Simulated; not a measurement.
# Tm4Au2P4O2, PBE: a self-consistent calculation at fixed positions

Program: an electronic-structure code (development build), plane waves with its own PAW datasets. The cell is disordered. It was generated, and needn't be a real material.

## Input

Lengths are in Å, energies in eV and positions fractional. Keys for the starting density, mixing and convergence are left out.

```yaml
crystal:
  lattice:
    - [5.553676, 0.709202, 1.74808]
    - [0.180745, 6.184263, -0.227191]
    - [-0.08692, 0.971762, 6.510208]
  atoms:
    - { symbol: Tm, position: [0.20812, 0.886044, 0.169333] }
    - { symbol: Tm, position: [0.079621, 0.385917, 0.301826] }
    - { symbol: Tm, position: [0.9137, 0.372154, 0.877091] }
    - { symbol: Tm, position: [0.409776, 0.075763, 0.670554] }
    - { symbol: Au, position: [0.76206, 0.701138, 0.578335] }
    - { symbol: Au, position: [0.430187, 0.528844, 0.481291] }
    - { symbol: P, position: [0.912954, 0.044185, 0.589782] }
    - { symbol: P, position: [0.723371, 0.950063, 0.995581] }
    - { symbol: P, position: [0.548616, 0.199463, 0.237811] }
    - { symbol: P, position: [0.449794, 0.448824, 0.848099] }
    - { symbol: O, position: [0.58668, 0.685931, 0.946588] }
    - { symbol: O, position: [0.682366, 0.732979, 0.253234] }
kpoints:
  mp_grid: { grid: [3, 3, 3], shift: [0.5, 0.5, 0.0] }
magnetization:
  spin_polarized: false
scf:
  occupations: { method: fermi_dirac }
  lower_state_search: "off"
hamiltonian:
  pseudopotentials: { kind: paw }
  xc: pbe
basis:
  ecutwfc: 420
```

## Result

- Free energy: -82102.3214 eV per cell, -6841.8601 eV per atom (its zero depends on the PAW datasets)
- Energy extrapolated to zero smearing: -82101.6103 eV per cell
- Valence electrons: 162
- k-points at the start of the run: 14
- Spin: not polarised

Electrons near each atom are the smooth valence density's integral over a sphere (radii in Å: Tm 1.40, Au 1.40, P 1.39, O 0.95). The spheres may overlap, only waves up to 11 Å⁻¹ are summed, and the values aren't ionic charges.

| Atom | Electrons |
|---|---|
| Tm 1 | 20.86 |
| Tm 2 | 21.01 |
| Tm 3 | 20.96 |
| Tm 4 | 21.00 |
| Au 5 | 18.06 |
| Au 6 | 18.03 |
| P 7 | 4.60 |
| P 8 | 4.69 |
| P 9 | 4.63 |
| P 10 | 4.64 |
| O 11 | 5.61 |
| O 12 | 5.54 |

Long-wave Fourier components of the smooth valence density, as its integral over the cell times exp(-iG·r), in electrons:

| h k l | d, Å | Re | Im |
|---|---|---|---|
| 0 0 1 | 6.263 | -15.0 | -1.36 |
| 0 1 0 | 6.116 | -15.3 | 0.42 |
| 1 0 0 | 5.561 | -1.92 | -6.70 |
| 1 0 1 | 4.926 | -6.18 | -15.4 |
| 0 1 1 | 4.546 | 21.2 | -1.41 |
| 1 1 0 | 4.360 | -26.8 | -33.1 |
| 0 1 -1 | 4.223 | -2.17 | -9.78 |
| 1 1 1 | 4.165 | 17.8 | -34.1 |
| 1 -1 0 | 3.906 | -3.56 | -0.35 |
| 1 0 -1 | 3.665 | 42.1 | 19.1 |
| 1 -1 1 | 3.575 | -14.7 | -3.96 |
| 1 1 -1 | 3.185 | 10.9 | -2.35 |
| 1 0 2 | 3.145 | -27.2 | 42.3 |
| 0 0 2 | 3.131 | -11.9 | -5.82 |

This state isn't known to be the ground state.
